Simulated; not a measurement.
# Gd2Mo2C3, PBE: a self-consistent calculation at fixed positions

Program: an electronic-structure code (development build), plane waves with its own PAW datasets. The cell is strained, with displaced atoms. It was generated, and needn't be a real material.

## Input

Lengths are in Å, energies in eV and positions fractional. Keys for the starting density, mixing and convergence are left out.

```yaml
crystal:
  lattice:
    - [0.043948, 3.342603, -0.001412]
    - [5.776263, -1.593616, -0.056283]
    - [2.257835, 0.031796, -5.218327]
  atoms:
    - { symbol: Gd, position: [0.450988, 0.801329, 0.743935] }
    - { symbol: Gd, position: [0.558688, 0.195205, 0.186011] }
    - { symbol: Mo, position: [0.152024, 0.281867, 0.735149] }
    - { symbol: Mo, position: [0.866459, 0.672125, 0.359524] }
    - { symbol: C, position: [0.27154, 0.486301, 0.296961] }
    - { symbol: C, position: [0.701653, 0.515256, 0.711142] }
    - { symbol: C, position: [0.925262, 0.00146, 0.006483] }
kpoints:
  mp_grid: { grid: [6, 4, 4], shift: [0.0, 0.5, 0.0] }
magnetization:
  spin_polarized: false
scf:
  occupations: { method: fermi_dirac }
  lower_state_search: "off"
hamiltonian:
  pseudopotentials: { kind: paw }
  xc: pbe
basis:
  ecutwfc: 420
```

## Result

- Free energy: -29313.9775 eV per cell, -4187.7111 eV per atom (its zero depends on the PAW datasets)
- Energy extrapolated to zero smearing: -29313.2856 eV per cell
- Valence electrons: 76
- k-points at the start of the run: 48
- Spin: not polarised

Electrons near each atom are the smooth valence density's integral over a sphere (radii in Å: Gd 1.40, Mo 1.40, C 1.06). The spheres may overlap, only waves up to 11 Å⁻¹ are summed, and the values aren't ionic charges.

| Atom | Electrons |
|---|---|
| Gd 1 | 16.14 |
| Gd 2 | 16.13 |
| Mo 3 | 13.53 |
| Mo 4 | 13.31 |
| C 5 | 3.77 |
| C 6 | 4.27 |
| C 7 | 4.17 |

Long-wave Fourier components of the smooth valence density, as its integral over the cell times exp(-iG·r), in electrons:

| h k l | d, Å | Re | Im |
|---|---|---|---|
| 0 1 0 | 5.298 | -1.34 | -1.02 |
| 0 0 1 | 5.196 | -1.37 | 3.58 |
| 0 1 1 | 4.813 | 1.88 | -9.26 |
| 1 0 0 | 3.209 | -9.50 | 1.11 |
| 1 -1 0 | 3.165 | -1.38 | 0.17 |
| 0 1 -1 | 3.128 | 14.7 | -9.53 |
| 1 0 1 | 2.895 | 7.90 | -1.18 |
| 0 2 1 | 2.880 | -17.1 | -3.79 |
| 1 -1 -1 | 2.861 | 18.8 | -1.97 |
| 0 1 2 | 2.831 | -10.6 | -3.36 |
| 0 2 0 | 2.649 | -18.4 | -3.39 |
| 0 0 2 | 2.598 | -24.5 | -2.12 |
| 1 0 -1 | 2.591 | -15.3 | 0.66 |
| 1 -1 1 | 2.569 | -21.9 | 4.48 |

This state isn't known to be the ground state.
